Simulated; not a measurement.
# ThIn3, a composed functional: a self-consistent calculation at fixed positions

Program: an electronic-structure code (development build), plane waves with its own PAW datasets. The cell matches entry 1539567 of the Crystallography Open Database, at 1.015 times its volume per atom.

## Input

Lengths are in Å, energies in eV and positions fractional. Keys for the starting density, mixing and convergence are left out.

```yaml
crystal:
  lattice:
    - [4.984954, 0.0, 0.0]
    - [0.0, 4.984954, 0.0]
    - [0.0, 0.0, 4.984954]
  atoms:
    - { symbol: Th, position: [0.0, 0.0, 0.0] }
    - { symbol: In, position: [0.0, 0.5, 0.5] }
    - { symbol: In, position: [0.5, 0.0, 0.5] }
    - { symbol: In, position: [0.5, 0.5, 0.0] }
kpoints:
  mp_grid: { grid: [2, 2, 2], shift: [0, 0, 0] }
magnetization:
  spin_polarized: false
scf:
  occupations: { method: fermi_dirac, width: 0.0508 }
hamiltonian:
  pseudopotentials: { kind: paw }
  xc: { exchange: pbe, correlation: pbe, exx: { coeff: 0.284 } }
basis:
  ecutwfc: 420
```

## Result

The hybrid ran on the mesh above. Its free energy and density were then corrected to a 4×4×4 mesh, by adding the change that a PBE run showed between the two meshes.

- Free energy: -30037.6646 eV per cell, -7509.4161 eV per atom (its zero depends on the PAW datasets)
- Valence electrons: 51
- k-points at the start of the run: 4
- Spin: not polarised

Electrons near each atom are the smooth valence density's integral over a sphere (radii in Å: Th 1.40, In 1.40). The spheres may overlap, only waves up to 11 Å⁻¹ are summed, and the values aren't ionic charges.

| Atom | Electrons |
|---|---|
| Th 1 | 8.31 |
| In 2 | 11.36 |
| In 3 | 11.36 |
| In 4 | 11.36 |

Long-wave Fourier components of the smooth valence density, as its integral over the cell times exp(-iG·r), in electrons:

| h k l | d, Å | Re | Im |
|---|---|---|---|
| 0 0 1 | 4.985 | -2.85 | 0.00 |
| 0 1 0 | 4.985 | -2.85 | 0.00 |
| 1 0 0 | 4.985 | -2.85 | 0.00 |
| 0 1 1 | 3.525 | -3.79 | 0.00 |
| 0 1 -1 | 3.525 | -3.79 | 0.00 |
| 1 0 1 | 3.525 | -3.79 | 0.00 |
| 1 0 -1 | 3.525 | -3.79 | 0.00 |
| 1 1 0 | 3.525 | -3.79 | 0.00 |
| 1 -1 0 | 3.525 | -3.79 | 0.00 |
| 1 1 1 | 2.878 | 25.1 | 0.00 |
| 1 1 -1 | 2.878 | 25.1 | 0.00 |
| 1 -1 1 | 2.878 | 25.1 | 0.00 |
| 1 -1 -1 | 2.878 | 25.1 | 0.00 |
| 0 0 2 | 2.493 | 21.1 | 0.00 |

This state isn't known to be the ground state.
